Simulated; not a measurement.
# K2Sm2S4, PBE +U: a self-consistent calculation at fixed positions

Program: an electronic-structure code (development build), plane waves with its own PAW datasets. The cell matches entry 2020010 of the Crystallography Open Database, at 1.045 times its volume per atom.

## Input

Lengths are in Å, energies in eV and positions fractional. Keys for the starting density, mixing and convergence are left out.

```yaml
crystal:
  lattice:
    - [0.0, 2.41247219, 14.80863635]
    - [-2.08926396, -1.20623609, 14.80863635]
    - [2.08926396, -1.20623609, 14.80863635]
  atoms:
    - { symbol: K, position: [0.0, 0.0, 0.0], spin: 0.0 }
    - { symbol: K, position: [0.5, 0.5, 0.5], spin: 0.0 }
    - { symbol: Sm, position: [0.25, 0.25, 0.25], spin: 5.0 }
    - { symbol: Sm, position: [0.75, 0.75, 0.75], spin: -5.0 }
    - { symbol: S, position: [0.1176, 0.1176, 0.1176], spin: 0.0 }
    - { symbol: S, position: [0.6176, 0.6176, 0.6176], spin: 0.0 }
    - { symbol: S, position: [0.3824, 0.3824, 0.3824], spin: 0.0 }
    - { symbol: S, position: [0.8824, 0.8824, 0.8824], spin: 0.0 }
kpoints:
  mp_grid: { grid: [5, 5, 5], shift: [0.5, 0.5, 0.5] }
magnetization:
  spin_polarized: true
scf:
  occupations: { method: fermi_dirac, width: 0.0188 }
hamiltonian:
  pseudopotentials: { kind: paw }
  xc: pbe
  hubbard:
    projectors: all-electron-ortho-atomic
    sites: [{ species: Sm, l: f, u_eff: 3.66 }]
basis:
  ecutwfc: 420
```

## Result

- Free energy: -23185.3715 eV per cell, -2898.1714 eV per atom (its zero depends on the PAW datasets)
- Energy extrapolated to zero smearing: -23185.3715 eV per cell
- Valence electrons: 74
- k-points at the start of the run: 63 (the crystal's symmetry wasn't imposed)
- Spin: collinear
- Total spin moment of the cell: about 0.0 μB

Electrons near each atom are the smooth valence density's integral over a sphere (radii in Å: K 1.40, Sm 1.40, S 1.32). The spheres may overlap, only waves up to 11 Å⁻¹ are summed, and the values aren't ionic charges. The spin moments are the program's own, from other spheres that don't overlap.

| Atom | Electrons | Spin moment, μB |
|---|---|---|
| K 1 | 7.84 | 0.00 |
| K 2 | 7.84 | 0.00 |
| Sm 3 | 13.55 | 5.11 |
| Sm 4 | 13.55 | -5.11 |
| S 5 | 5.35 | 0.08 |
| S 6 | 5.35 | -0.08 |
| S 7 | 5.35 | 0.08 |
| S 8 | 5.35 | -0.08 |

Long-wave Fourier components of the smooth valence density, as its integral over the cell times exp(-iG·r), in electrons:

| h k l | d, Å | Re | Im |
|---|---|---|---|
| 2 2 2 | 7.404 | -18.2 | 0.00 |
| 4 4 4 | 3.702 | 20.0 | 0.00 |
| 1 1 0 | 3.572 | -6.93 | 0.00 |
| 1 0 1 | 3.572 | -6.94 | 0.00 |
| 0 1 1 | 3.572 | -6.93 | 0.00 |
| 1 2 1 | 3.441 | 17.6 | 0.00 |
| 1 1 2 | 3.441 | 17.6 | 0.00 |
| 2 1 1 | 3.441 | 17.6 | 0.00 |
| 3 3 2 | 3.032 | 37.9 | 0.00 |
| 3 2 3 | 3.032 | 37.8 | 0.00 |
| 2 3 3 | 3.032 | 37.9 | 0.00 |
| 3 4 3 | 2.806 | -2.36 | 0.00 |
| 3 3 4 | 2.806 | -2.38 | 0.00 |
| 4 3 3 | 2.806 | -2.38 | 0.00 |

This state isn't known to be the ground state. An open f shell has many self-consistent states, and a run often ends in a higher one.
